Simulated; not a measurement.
# In2Fe4Ge4, PBE: a self-consistent calculation at fixed positions

Program: an electronic-structure code (development build), plane waves with its own PAW datasets. The cell is a known structure type with other elements put in, then strained and with its atoms displaced. It was generated, and needn't be a real material.

## Input

Lengths are in Å, energies in eV and positions fractional. Keys for the starting density, mixing and convergence are left out.

```yaml
crystal:
  lattice:
    - [6.696302, -0.158751, 0.070155]
    - [-0.158751, 6.698851, -0.003993]
    - [0.040638, -0.002313, 3.803918]
  atoms:
    - { symbol: In, position: [0.993215, 0.007639, 0.985785] }
    - { symbol: In, position: [0.500188, 0.501286, 0.015208] }
    - { symbol: Fe, position: [0.183398, 0.680419, 0.472402] }
    - { symbol: Fe, position: [0.312289, 0.178839, 0.488659] }
    - { symbol: Fe, position: [0.825271, 0.323293, 0.506302] }
    - { symbol: Fe, position: [0.677382, 0.829872, 0.499506] }
    - { symbol: Ge, position: [0.384078, 0.886079, 0.995685] }
    - { symbol: Ge, position: [0.111963, 0.380963, 0.016923] }
    - { symbol: Ge, position: [0.61984, 0.115079, 0.996354] }
    - { symbol: Ge, position: [0.883409, 0.620263, 0.009274] }
kpoints:
  mp_grid: { grid: [3, 3, 5], shift: [0.5, 0.0, 0.5] }
magnetization:
  spin_polarized: false
scf:
  occupations: { method: fermi_dirac }
  lower_state_search: "off"
hamiltonian:
  pseudopotentials: { kind: paw }
  xc: pbe
basis:
  ecutwfc: 420
```

## Result

- Free energy: -46289.3855 eV per cell, -4628.9386 eV per atom (its zero depends on the PAW datasets)
- Energy extrapolated to zero smearing: -46289.0613 eV per cell
- Valence electrons: 146
- k-points at the start of the run: 23
- Spin: not polarised

Electrons near each atom are the smooth valence density's integral over a sphere (radii in Å: In 1.40, Fe 1.40, Ge 1.40). The spheres may overlap, only waves up to 11 Å⁻¹ are summed, and the values aren't ionic charges.

| Atom | Electrons |
|---|---|
| In 1 | 11.57 |
| In 2 | 11.52 |
| Fe 3 | 15.34 |
| Fe 4 | 15.27 |
| Fe 5 | 15.36 |
| Fe 6 | 15.30 |
| Ge 7 | 13.28 |
| Ge 8 | 13.22 |
| Ge 9 | 13.31 |
| Ge 10 | 13.17 |

Long-wave Fourier components of the smooth valence density, as its integral over the cell times exp(-iG·r), in electrons:

| h k l | d, Å | Re | Im |
|---|---|---|---|
| 0 1 0 | 6.693 | 1.22 | -0.67 |
| 1 0 0 | 6.689 | 0.96 | 0.27 |
| 1 -1 0 | 4.848 | -16.2 | 2.64 |
| 1 1 0 | 4.623 | -16.1 | -1.17 |
| 0 0 1 | 3.803 | 10.1 | -4.00 |
| 0 2 0 | 3.347 | -8.76 | 0.18 |
| 2 0 0 | 3.345 | -10.3 | 0.51 |
| 1 0 1 | 3.337 | -3.63 | 0.79 |
| 0 1 -1 | 3.307 | -1.41 | -3.39 |
| 0 1 1 | 3.306 | 1.15 | 3.42 |
| 1 0 -1 | 3.277 | 3.25 | 1.63 |
| 1 -2 0 | 3.051 | 5.83 | 2.71 |
| 2 -1 0 | 3.050 | -6.87 | -0.61 |
| 1 -1 1 | 3.015 | 2.05 | 0.20 |

This state isn't known to be the ground state.
